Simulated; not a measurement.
# P4Ni4Eu2, r2SCAN: a self-consistent calculation at fixed positions

Program: an electronic-structure code (development build), plane waves with its own PAW datasets. The cell is a slab in vacuum. It was generated, and needn't be a real material.

## Input

Lengths are in Å, energies in eV and positions fractional. Keys for the starting density, mixing and convergence are left out.

```yaml
crystal:
  lattice:
    - [3.957525, 0.0, 0.0]
    - [0.004367, 3.998312, 0.0]
    - [0.0, 0.0, 21.160678]
  atoms:
    - { symbol: P, position: [0.613237, 0.492006, 0.080158] }
    - { symbol: P, position: [0.099574, 0.894202, 0.312756] }
    - { symbol: P, position: [0.044358, 0.928008, 0.190934] }
    - { symbol: P, position: [0.694332, 0.49586, 0.411727] }
    - { symbol: Ni, position: [0.124268, 0.44628, 0.137644] }
    - { symbol: Ni, position: [0.625557, 0.92415, 0.355574] }
    - { symbol: Ni, position: [0.591255, 0.875961, 0.13775] }
    - { symbol: Ni, position: [0.029512, 0.401069, 0.356531] }
    - { symbol: Eu, position: [0.083429, 0.940812, 0.022991] }
    - { symbol: Eu, position: [0.604906, 0.435409, 0.248472] }
kpoints:
  mp_grid: { grid: [5, 5, 1], shift: [0.5, 0.5, 0.0] }
magnetization:
  spin_polarized: false
scf:
  occupations: { method: gaussian, width: 0.0194 }
  lower_state_search: standard
hamiltonian:
  pseudopotentials: { kind: paw }
  xc: r2scan
basis:
  ecutwfc: 500
```

## Result

- Free energy: -43967.9444 eV per cell, -4396.7944 eV per atom (its zero depends on the PAW datasets)
- Energy extrapolated to zero smearing: -43967.9438 eV per cell
- Valence electrons: 126
- k-points at the start of the run: 13
- Spin: not polarised

Electrons near each atom are the smooth valence density's integral over a sphere (radii in Å: P 1.39, Ni 1.38, Eu 1.40). The spheres may overlap, only waves up to 11 Å⁻¹ are summed, and the values aren't ionic charges.

| Atom | Electrons |
|---|---|
| P 1 | 5.12 |
| P 2 | 5.15 |
| P 3 | 4.96 |
| P 4 | 5.45 |
| Ni 5 | 18.04 |
| Ni 6 | 18.27 |
| Ni 7 | 18.35 |
| Ni 8 | 18.57 |
| Eu 9 | 14.74 |
| Eu 10 | 14.79 |

Long-wave Fourier components of the smooth valence density, as the integral over the cell of the density times exp(-iG·r), in electrons:

| h k l | d, Å | Re | Im |
|---|---|---|---|
| 0 0 1 | 21.161 | 17.8 | -88.6 |
| 0 0 2 | 10.580 | -16.6 | -5.18 |
| 0 0 3 | 7.054 | 15.6 | -28.2 |
| 0 0 4 | 5.290 | -38.3 | -12.2 |
| 0 0 5 | 4.232 | 4.39 | 37.6 |
| 0 1 0 | 3.998 | -3.33 | 6.22 |
| 1 0 0 | 3.958 | 4.91 | 9.03 |
| 0 1 1 | 3.929 | 9.07 | 18.2 |
| 0 1 -1 | 3.929 | 6.09 | -0.69 |
| 1 0 1 | 3.890 | 15.7 | -9.36 |
| 1 0 -1 | 3.890 | -5.89 | -15.3 |
| 0 1 2 | 3.740 | 23.0 | 7.21 |
| 0 1 -2 | 3.740 | 6.97 | 4.45 |
| 1 0 2 | 3.707 | 1.40 | -6.41 |

This state isn't known to be the ground state. Spin polarisation was switched off, and a magnetic state may lie much lower.
